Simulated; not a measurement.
# Na4Br2Cl2, PBE with spin-orbit coupling: a self-consistent calculation at fixed positions

Program: an electronic-structure code (development build), plane waves with its own PAW datasets. The cell is a known structure type with other elements put in, at an estimated volume. It was generated, and needn't be a real material.

## Input

Lengths are in Å, energies in eV and positions fractional. Keys for the starting density, mixing and convergence are left out.

```yaml
crystal:
  lattice:
    - [6.881473, 0.0, 0.0]
    - [0.0, 4.220167, 0.0]
    - [3.8e-05, 0.0, 7.115254]
  atoms:
    - { symbol: Na, position: [0.53302, 0.0, 0.74363] }
    - { symbol: Na, position: [0.99824, 0.5, 0.75634] }
    - { symbol: Na, position: [0.53302, 0.0, 0.25638] }
    - { symbol: Na, position: [0.99824, 0.5, 0.24366] }
    - { symbol: Br, position: [0.17386, 0.0, 0.5] }
    - { symbol: Br, position: [0.357, 0.5, 0.0] }
    - { symbol: Cl, position: [0.68091, 0.5, 0.5] }
    - { symbol: Cl, position: [0.85072, 0.0, 0.0] }
kpoints:
  mp_grid: { grid: [3, 4, 3], shift: [0.0, 0.5, 0.0] }
magnetization:
  noncollinear: true
  spin_orbit: true
scf:
  occupations: { method: fermi_dirac, width: 0.0153 }
hamiltonian:
  pseudopotentials: { kind: paw_fr }
  xc: pbe
total_charge: -1
basis:
  ecutwfc: 420
```

## Result

- Free energy: -13678.8858 eV per cell, -1709.8607 eV per atom (its zero depends on the PAW datasets)
- Energy extrapolated to zero smearing: -13678.8858 eV per cell
- Valence electrons: 65
- k-points at the start of the run: 10
- Spin: spinor wavefunctions, with every site's spin moment under 0.01 μB

Electrons near each atom are the smooth valence density's integral over a sphere (radii in Å: Na 1.40, Br 1.40, Cl 1.28). The spheres may overlap, only waves up to 11 Å⁻¹ are summed, and the values aren't ionic charges.

| Atom | Electrons |
|---|---|
| Na 1 | 8.27 |
| Na 2 | 8.27 |
| Na 3 | 8.27 |
| Na 4 | 8.27 |
| Br 5 | 6.14 |
| Br 6 | 6.14 |
| Cl 7 | 6.25 |
| Cl 8 | 6.25 |

Long-wave Fourier components of the smooth valence density, as its integral over the cell times exp(-iG·r), in electrons:

| h k l | d, Å | Re | Im |
|---|---|---|---|
| 1 0 0 | 6.881 | 0.44 | 4.23 |
| 1 0 1 | 4.947 | 1.24 | -0.14 |
| 1 0 -1 | 4.947 | 1.24 | -0.14 |
| 1 1 0 | 3.598 | -19.4 | 1.91 |
| 1 -1 0 | 3.598 | -19.4 | 1.91 |
| 0 0 2 | 3.558 | -11.8 | 0.00 |
| 2 0 0 | 3.441 | 19.8 | -3.94 |
| 1 1 1 | 3.211 | 1.18 | 12.0 |
| 1 -1 1 | 3.211 | 1.18 | 12.0 |
| 1 1 -1 | 3.211 | 1.18 | 12.0 |
| 1 -1 -1 | 3.211 | 1.18 | 12.0 |
| 1 0 2 | 3.160 | -0.15 | -1.71 |
| 1 0 -2 | 3.160 | -0.15 | -1.71 |
| 2 0 1 | 3.098 | 2.39 | 12.0 |

This state isn't known to be the ground state.
